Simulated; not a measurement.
# TeSn, a composed functional: a self-consistent calculation at fixed positions

Program: an electronic-structure code (development build), plane waves with its own PAW datasets. The cell is a known structure type with other elements put in, at an estimated volume. It was generated, and needn't be a real material.

## Input

Lengths are in Å, energies in eV and positions fractional. Keys for the starting density, mixing and convergence are left out.

```yaml
crystal:
  lattice:
    - [0.0, 2.990833, 2.990833]
    - [2.990833, 0.0, 2.990833]
    - [2.990833, 2.990833, 0.0]
  atoms:
    - { symbol: Te, position: [0.5, 0.5, 0.5] }
    - { symbol: Sn, position: [0.0, 0.0, 0.0] }
kpoints:
  mp_grid: { grid: [5, 5, 5], shift: [0.0, 0.0, 0.0] }
magnetization:
  spin_polarized: false
scf:
  occupations: { method: fermi_dirac, width: 0.124 }
  lower_state_search: "off"
hamiltonian:
  pseudopotentials: { kind: paw }
  xc: { exchange: rpw86, correlation: pbe }
basis:
  ecutwfc: 420
```

## Result

- Free energy: -13104.9278 eV per cell, -6552.4639 eV per atom (its zero depends on the PAW datasets)
- Energy extrapolated to zero smearing: -13104.9152 eV per cell
- Valence electrons: 30
- k-points at the start of the run: 10
- Spin: not polarised

Electrons near each atom are the smooth valence density's integral over a sphere (radii in Å: Te 1.40, Sn 1.40). The spheres may overlap, only waves up to 11 Å⁻¹ are summed, and the values aren't ionic charges.

| Atom | Electrons |
|---|---|
| Te 1 | 14.22 |
| Sn 2 | 12.25 |

Long-wave Fourier components of the smooth valence density, as its integral over the cell times exp(-iG·r), in electrons:

| h k l | d, Å | Re | Im |
|---|---|---|---|
| 0 1 0 | 3.454 | -1.44 | 0.00 |
| 1 0 0 | 3.454 | -1.44 | 0.00 |
| 0 0 1 | 3.454 | -1.44 | 0.00 |
| 1 1 1 | 3.454 | -1.44 | 0.00 |
| 0 1 1 | 2.991 | 17.5 | 0.00 |
| 1 0 1 | 2.991 | 17.5 | 0.00 |
| 1 1 0 | 2.991 | 17.5 | 0.00 |
| 1 -1 0 | 2.115 | 12.0 | 0.00 |
| 0 1 -1 | 2.115 | 12.0 | 0.00 |
| 1 0 -1 | 2.115 | 12.0 | 0.00 |
| 1 1 2 | 2.115 | 12.0 | 0.00 |
| 1 2 1 | 2.115 | 12.0 | 0.00 |
| 2 1 1 | 2.115 | 12.0 | 0.00 |
| 1 -1 1 | 1.804 | -0.65 | 0.00 |

This state isn't known to be the ground state.
